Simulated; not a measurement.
# K2Ho2Zn2Te6, PBE: a self-consistent calculation at fixed positions

Program: an electronic-structure code (development build), plane waves with its own PAW datasets. The cell is a known structure type with other elements put in, then strained and with its atoms displaced. It was generated, and needn't be a real material.

## Input

Lengths are in Å, energies in eV and positions fractional. Keys for the starting density, mixing and convergence are left out.

```yaml
crystal:
  lattice:
    - [4.180234, 0.000178, 0.001889]
    - [2.089776, -8.031949, 0.013404]
    - [-0.004999, 0.017261, -11.065116]
  atoms:
    - { symbol: K, position: [0.766513, 0.508186, 0.753459] }
    - { symbol: K, position: [0.263877, 0.476884, 0.257247] }
    - { symbol: Ho, position: [0.023022, 0.001873, 0.993922] }
    - { symbol: Ho, position: [0.021507, 0.982511, 0.501194] }
    - { symbol: Zn, position: [0.425713, 0.079741, 0.751371] }
    - { symbol: Zn, position: [0.535013, 0.930134, 0.25208] }
    - { symbol: Te, position: [0.402188, 0.241974, 0.950056] }
    - { symbol: Te, position: [0.608621, 0.753193, 0.449651] }
    - { symbol: Te, position: [0.627708, 0.760885, 0.055846] }
    - { symbol: Te, position: [0.384305, 0.243925, 0.559471] }
    - { symbol: Te, position: [0.055238, 0.883323, 0.756409] }
    - { symbol: Te, position: [0.989202, 0.106966, 0.236698] }
kpoints:
  mp_grid: { grid: [5, 3, 2], shift: [0.5, 0.5, 0.5] }
magnetization:
  spin_polarized: false
scf:
  occupations: { method: fermi_dirac }
  lower_state_search: "off"
hamiltonian:
  pseudopotentials: { kind: paw }
  xc: pbe
basis:
  ecutwfc: 420
```

## Result

- Free energy: -74237.6570 eV per cell, -6186.4714 eV per atom (its zero depends on the PAW datasets)
- Energy extrapolated to zero smearing: -74236.9729 eV per cell
- Valence electrons: 180
- k-points at the start of the run: 15
- Spin: not polarised

Electrons near each atom are the smooth valence density's integral over a sphere (radii in Å: K 1.40, Ho 1.40, Zn 1.40, Te 1.40). The spheres may overlap, only waves up to 11 Å⁻¹ are summed, and the values aren't ionic charges.

| Atom | Electrons |
|---|---|
| K 1 | 7.81 |
| K 2 | 7.81 |
| Ho 3 | 19.16 |
| Ho 4 | 19.05 |
| Zn 5 | 11.47 |
| Zn 6 | 11.51 |
| Te 7 | 14.27 |
| Te 8 | 14.30 |
| Te 9 | 14.25 |
| Te 10 | 14.23 |
| Te 11 | 14.34 |
| Te 12 | 14.36 |

Long-wave Fourier components of the smooth valence density, as its integral over the cell times exp(-iG·r), in electrons:

| h k l | d, Å | Re | Im |
|---|---|---|---|
| 0 0 1 | 11.065 | 1.77 | 1.26 |
| 0 1 0 | 8.032 | 67.9 | 1.20 |
| 0 1 -1 | 6.510 | -6.61 | -3.05 |
| 0 1 1 | 6.490 | 11.4 | -3.17 |
| 0 0 2 | 5.532 | 15.8 | -0.61 |
| 0 1 -2 | 4.563 | 14.1 | 3.21 |
| 0 1 2 | 4.550 | 9.32 | 1.81 |
| 1 0 0 | 4.046 | 1.04 | -8.66 |
| 1 1 0 | 4.045 | 0.14 | -5.70 |
| 0 2 0 | 4.016 | 12.3 | 3.79 |
| 1 1 -1 | 3.801 | 12.4 | -1.89 |
| 1 0 -1 | 3.800 | -7.31 | 0.26 |
| 1 0 1 | 3.800 | 10.3 | 3.25 |
| 1 1 1 | 3.797 | -11.4 | 0.80 |

This state isn't known to be the ground state.
